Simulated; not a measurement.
# La6S8, a composed functional: a self-consistent calculation at fixed positions

Program: an electronic-structure code (development build), plane waves with its own PAW datasets. The cell matches entry 1539565 of the Crystallography Open Database, at 1.048 times its volume per atom.

## Input

Lengths are in Å, energies in eV and positions fractional. Keys for the starting density, mixing and convergence are left out.

```yaml
crystal:
  lattice:
    - [-4.43326898, 4.43326898, 4.43326898]
    - [4.43326898, -4.43326898, 4.43326898]
    - [4.43326898, 4.43326898, -4.43326898]
  atoms:
    - { symbol: La, position: [0.25, 0.625, 0.375] }
    - { symbol: La, position: [0.375, 0.25, 0.625] }
    - { symbol: La, position: [0.75, 0.875, 0.125] }
    - { symbol: La, position: [0.125, 0.75, 0.875] }
    - { symbol: La, position: [0.625, 0.375, 0.25] }
    - { symbol: La, position: [0.875, 0.125, 0.75] }
    - { symbol: S, position: [0.15, 0.15, 0.15] }
    - { symbol: S, position: [0.85, 0.5, 0.0] }
    - { symbol: S, position: [0.5, 0.0, 0.35] }
    - { symbol: S, position: [0.0, 0.85, 0.5] }
    - { symbol: S, position: [0.35, 0.5, 0.0] }
    - { symbol: S, position: [0.65, 0.65, 0.65] }
    - { symbol: S, position: [0.0, 0.35, 0.5] }
    - { symbol: S, position: [0.5, 0.0, 0.85] }
kpoints:
  mp_grid: { grid: [3, 3, 3], shift: [0.0, 0.0, 0.0] }
magnetization:
  spin_polarized: false
scf:
  occupations: { method: cold, width: 0.0481 }
  lower_state_search: "off"
hamiltonian:
  pseudopotentials: { kind: paw }
  xc: { exchange: { rpw86: 0.39, pbe: 0.61 }, correlation: pbe }
basis:
  ecutwfc: 420
```

## Result

- Free energy: -44924.9422 eV per cell, -3208.9244 eV per atom (its zero depends on the PAW datasets)
- Energy extrapolated to zero smearing: -44924.9426 eV per cell
- Valence electrons: 114
- k-points at the start of the run: 4
- Spin: not polarised

Electrons near each atom are the smooth valence density's integral over a sphere (radii in Å: La 1.40, S 1.32). The spheres may overlap, only waves up to 11 Å⁻¹ are summed, and the values aren't ionic charges.

| Atom | Electrons |
|---|---|
| La 1 | 8.15 |
| La 2 | 8.15 |
| La 3 | 8.15 |
| La 4 | 8.15 |
| La 5 | 8.15 |
| La 6 | 8.15 |
| S 7 | 5.37 |
| S 8 | 5.37 |
| S 9 | 5.37 |
| S 10 | 5.37 |
| S 11 | 5.37 |
| S 12 | 5.37 |
| S 13 | 5.37 |
| S 14 | 5.37 |

Long-wave Fourier components of the smooth valence density, as its integral over the cell times exp(-iG·r), in electrons:

| h k l | d, Å | Re | Im |
|---|---|---|---|
| 0 1 1 | 3.620 | 1.33 | 8.16 |
| 0 1 -2 | 3.620 | 1.33 | 8.16 |
| 0 2 -1 | 3.620 | -1.33 | 8.16 |
| 1 0 1 | 3.620 | 1.33 | 8.16 |
| 1 0 -2 | 3.620 | -1.33 | -8.16 |
| 1 1 0 | 3.620 | 1.33 | 8.16 |
| 1 1 -2 | 3.620 | -1.33 | -8.16 |
| 1 -2 0 | 3.620 | 1.33 | 8.16 |
| 1 -2 1 | 3.620 | -1.33 | -8.16 |
| 2 0 -1 | 3.620 | 1.33 | -8.16 |
| 2 -1 0 | 3.620 | -1.33 | 8.16 |
| 2 -1 -1 | 3.620 | -1.33 | 8.16 |
| 0 0 2 | 3.135 | -0.51 | 0.00 |
| 0 2 0 | 3.135 | -0.51 | 0.00 |

This state isn't known to be the ground state.
